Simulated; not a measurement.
# Sr6P8, a composed functional: a self-consistent calculation at fixed positions

Program: an electronic-structure code (development build), plane waves with its own PAW datasets. The cell is strained, with displaced atoms. It was generated, and needn't be a real material.

## Input

Lengths are in Å, energies in eV and positions fractional. Keys for the starting density, mixing and convergence are left out.

```yaml
crystal:
  lattice:
    - [-7.065039, -0.034407, 2.729658]
    - [0.112097, 0.017575, 5.733848]
    - [0.108523, 8.950605, 2.893068]
  atoms:
    - { symbol: Sr, position: [0.998458, 0.261676, 0.998652] }
    - { symbol: Sr, position: [0.473748, 0.533523, 0.4984] }
    - { symbol: P, position: [0.827247, 0.843704, 0.993884] }
    - { symbol: P, position: [0.164324, 0.661424, 0.008759] }
    - { symbol: P, position: [0.658151, 0.916151, 0.495723] }
    - { symbol: P, position: [0.342852, 0.08639, 0.493699] }
    - { symbol: Sr, position: [0.508206, 0.160153, 0.162515] }
    - { symbol: Sr, position: [0.494609, 0.816169, 0.840178] }
    - { symbol: Sr, position: [0.99239, 0.90036, 0.671216] }
    - { symbol: Sr, position: [0.002463, 0.576207, 0.339757] }
    - { symbol: P, position: [0.312299, 0.436315, 0.851353] }
    - { symbol: P, position: [0.692373, 0.583177, 0.151935] }
    - { symbol: P, position: [0.182483, 0.990364, 0.343376] }
    - { symbol: P, position: [0.824167, 0.538879, 0.659451] }
kpoints:
  mp_grid: { grid: [3, 4, 2], shift: [0.5, 0.5, 0.0] }
magnetization:
  spin_polarized: false
scf:
  occupations: { method: fermi_dirac }
  lower_state_search: "off"
hamiltonian:
  pseudopotentials: { kind: paw }
  xc:
    exchange: { pbe: { weight: 1.0, kappa: 1.003, mu: 0.2754 } }
    correlation: lda
total_charge: 1
basis:
  ecutwfc: 420
```

## Result

- Free energy: -28023.0042 eV per cell, -2001.6432 eV per atom (its zero depends on the PAW datasets)
- Energy extrapolated to zero smearing: -28022.8932 eV per cell
- Valence electrons: 99
- k-points at the start of the run: 12
- Spin: not polarised

Electrons near each atom are the smooth valence density's integral over a sphere (radii in Å: Sr 1.40, P 1.39). The spheres may overlap, only waves up to 11 Å⁻¹ are summed, and the values aren't ionic charges.

| Atom | Electrons |
|---|---|
| Sr 1 | 8.08 |
| Sr 2 | 8.08 |
| P 3 | 4.68 |
| P 4 | 4.66 |
| P 5 | 4.72 |
| P 6 | 4.75 |
| Sr 7 | 8.05 |
| Sr 8 | 8.06 |
| Sr 9 | 8.08 |
| Sr 10 | 8.04 |
| P 11 | 4.64 |
| P 12 | 4.64 |
| P 13 | 4.62 |
| P 14 | 4.60 |

Long-wave Fourier components of the smooth valence density, as its integral over the cell times exp(-iG·r), in electrons:

| h k l | d, Å | Re | Im |
|---|---|---|---|
| 0 0 1 | 8.941 | 0.82 | -0.17 |
| 1 0 0 | 7.117 | 0.17 | -0.79 |
| 1 0 -1 | 5.600 | 3.99 | 0.76 |
| 1 0 1 | 5.537 | 3.42 | 2.03 |
| 0 1 1 | 5.173 | -8.93 | -2.98 |
| 0 1 0 | 5.146 | -1.65 | 9.99 |
| 1 1 1 | 5.035 | -0.22 | 6.53 |
| 1 1 0 | 5.033 | -7.94 | 0.34 |
| 0 0 2 | 4.471 | 9.15 | 1.23 |
| 0 1 2 | 4.017 | -8.62 | -7.93 |
| 0 1 -1 | 3.978 | 9.24 | -9.00 |
| 1 1 2 | 3.940 | 8.46 | -7.71 |
| 1 1 -1 | 3.936 | -6.90 | -8.73 |
| 1 0 -2 | 3.806 | -11.1 | -1.01 |

This state isn't known to be the ground state.
